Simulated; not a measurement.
# Tb2Si2La, PBE +U: a self-consistent calculation at fixed positions

Program: an electronic-structure code (development build), plane waves with its own PAW datasets. The cell is a known structure type with other elements put in, then strained and with its atoms displaced. It was generated, and needn't be a real material.

## Input

Lengths are in Å, energies in eV and positions fractional. Keys for the starting density, mixing and convergence are left out.

```yaml
crystal:
  lattice:
    - [0.036363, 4.52243, -0.023455]
    - [4.6321, 0.036363, -0.065101]
    - [2.412214, 2.307492, -5.404587]
  atoms:
    - { symbol: Tb, position: [0.771151, 0.266527, 0.476703] }
    - { symbol: Tb, position: [0.230776, 0.742328, 0.504974] }
    - { symbol: Si, position: [0.378459, 0.358097, 0.24737] }
    - { symbol: Si, position: [0.603562, 0.668043, 0.738745] }
    - { symbol: La, position: [0.990139, 0.98602, 0.011037] }
kpoints:
  mp_grid: { grid: [4, 4, 4], shift: [0.0, 0.5, 0.0] }
magnetization:
  spin_polarized: true
scf:
  occupations: { method: fermi_dirac }
hamiltonian:
  pseudopotentials: { kind: paw }
  xc: pbe
  hubbard:
    projectors: all-electron-ortho-atomic
    sites: [{ species: Tb, l: f, u_eff: 6.03 }]
basis:
  ecutwfc: 420
```

## Result

- Free energy: -27408.5676 eV per cell, -5481.7135 eV per atom (its zero depends on the PAW datasets)
- Energy extrapolated to zero smearing: -27408.5070 eV per cell
- Valence electrons: 57
- k-points at the start of the run: 32
- Spin: collinear
- Total spin moment of the cell: about 12.8 μB

Electrons near each atom are the smooth valence density's integral over a sphere (radii in Å: Tb 1.40, Si 1.40, La 1.40). The spheres may overlap, only waves up to 11 Å⁻¹ are summed, and the values aren't ionic charges. The spin moments are the program's own, from other spheres that don't overlap.

| Atom | Electrons | Spin moment, μB |
|---|---|---|
| Tb 1 | 17.18 | 6.06 |
| Tb 2 | 17.15 | 6.07 |
| Si 3 | 3.62 | -0.01 |
| Si 4 | 3.59 | -0.01 |
| La 5 | 8.22 | 0.03 |

Long-wave Fourier components of the smooth valence density, as its integral over the cell times exp(-iG·r), in electrons:

| h k l | d, Å | Re | Im |
|---|---|---|---|
| 0 0 1 | 5.359 | -24.0 | -2.36 |
| 0 1 1 | 4.295 | 2.31 | 0.27 |
| 0 1 0 | 4.207 | 1.66 | 0.81 |
| 1 0 1 | 4.181 | 2.45 | -0.38 |
| 1 0 0 | 4.151 | 6.50 | 0.17 |
| 1 1 1 | 3.261 | -17.0 | -0.15 |
| 1 -1 0 | 3.210 | -17.2 | -0.29 |
| 0 1 2 | 2.868 | 7.18 | 0.00 |
| 1 1 2 | 2.820 | 25.4 | 1.80 |
| 1 0 2 | 2.817 | 3.99 | -0.15 |
| 0 1 -1 | 2.790 | 8.53 | 0.01 |
| 1 0 -1 | 2.789 | 0.11 | 0.79 |
| 1 -1 -1 | 2.769 | 25.0 | -0.58 |
| 1 1 0 | 2.752 | 24.0 | -0.18 |

This state isn't known to be the ground state. An open f shell has many self-consistent states, and a run often ends in a higher one.
